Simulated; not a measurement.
# O8Zn4Sr4, a composed functional: a self-consistent calculation at fixed positions

Program: an electronic-structure code (development build), plane waves with its own PAW datasets. The cell is a crystal's, with a point defect. It was generated, and needn't be a real material.

## Input

Lengths are in Å, energies in eV and positions fractional. Keys for the starting density, mixing and convergence are left out.

```yaml
crystal:
  lattice:
    - [3.333761, 0.009796, 0.002002]
    - [0.017077, 5.831009, -0.020308]
    - [0.006796, -0.039538, 11.503689]
  atoms:
    - { symbol: O, position: [0.259866, 0.248023, 0.46446] }
    - { symbol: O, position: [0.747468, 0.251083, 0.957969] }
    - { symbol: O, position: [0.749682, 0.746724, 0.537114] }
    - { symbol: O, position: [0.254974, 0.749481, 0.043862] }
    - { symbol: O, position: [0.244497, 0.790665, 0.632128] }
    - { symbol: Zn, position: [0.761308, 0.70067, 0.12936] }
    - { symbol: Zn, position: [0.737725, 0.207019, 0.368906] }
    - { symbol: Zn, position: [0.257472, 0.292868, 0.867836] }
    - { symbol: Zn, position: [0.249573, 0.053052, 0.747313] }
    - { symbol: O, position: [0.759515, 0.45025, 0.242297] }
    - { symbol: O, position: [0.779637, 0.950753, 0.256643] }
    - { symbol: O, position: [0.257132, 0.551753, 0.761582] }
    - { symbol: Sr, position: [0.247055, 0.197024, 0.128587] }
    - { symbol: Sr, position: [0.756048, 0.309233, 0.633029] }
    - { symbol: Sr, position: [0.765065, 0.811234, 0.864195] }
    - { symbol: Sr, position: [0.242614, 0.69249, 0.372783] }
kpoints:
  mp_grid: { grid: [5, 3, 2], shift: [0.0, 0.5, 0.5] }
magnetization:
  spin_polarized: false
scf:
  occupations: { method: fermi_dirac }
  lower_state_search: "off"
hamiltonian:
  pseudopotentials: { kind: paw }
  xc: { exchange: rpbe, correlation: pbe }
basis:
  ecutwfc: 420
```

## Result

- Free energy: -32055.0197 eV per cell, -2003.4387 eV per atom (its zero depends on the PAW datasets)
- Energy extrapolated to zero smearing: -32054.9645 eV per cell
- Valence electrons: 136
- k-points at the start of the run: 15
- Spin: not polarised

Electrons near each atom are the smooth valence density's integral over a sphere (radii in Å: O 0.95, Zn 1.40, Sr 1.40). The spheres may overlap, only waves up to 11 Å⁻¹ are summed, and the values aren't ionic charges.

| Atom | Electrons |
|---|---|
| O 1 | 5.64 |
| O 2 | 5.66 |
| O 3 | 5.40 |
| O 4 | 5.65 |
| O 5 | 5.36 |
| Zn 6 | 11.86 |
| Zn 7 | 11.75 |
| Zn 8 | 12.30 |
| Zn 9 | 12.10 |
| O 10 | 5.70 |
| O 11 | 5.68 |
| O 12 | 5.62 |
| Sr 13 | 8.12 |
| Sr 14 | 8.22 |
| Sr 15 | 8.25 |
| Sr 16 | 8.12 |

Long-wave Fourier components of the smooth valence density, as the integral over the cell of the density times exp(-iG·r), in electrons:

| h k l | d, Å | Re | Im |
|---|---|---|---|
| 0 0 1 | 11.504 | 3.92 | 2.15 |
| 0 1 0 | 5.831 | 2.71 | -6.91 |
| 0 0 2 | 5.752 | -13.0 | 5.28 |
| 0 1 -1 | 5.215 | -6.14 | -1.20 |
| 0 1 1 | 5.186 | 4.53 | 6.78 |
| 0 1 -2 | 4.109 | -22.9 | -0.04 |
| 0 1 2 | 4.081 | 14.2 | 3.92 |
| 0 0 3 | 3.834 | -5.37 | -8.71 |
| 1 0 0 | 3.334 | 1.18 | -0.07 |
| 0 1 -3 | 3.214 | 1.19 | 1.09 |
| 1 0 1 | 3.203 | 26.5 | -3.99 |
| 1 0 -1 | 3.201 | -25.2 | -1.70 |
| 0 1 3 | 3.194 | 5.71 | -7.38 |
| 0 2 0 | 2.915 | -38.4 | -5.35 |

This state isn't known to be the ground state.
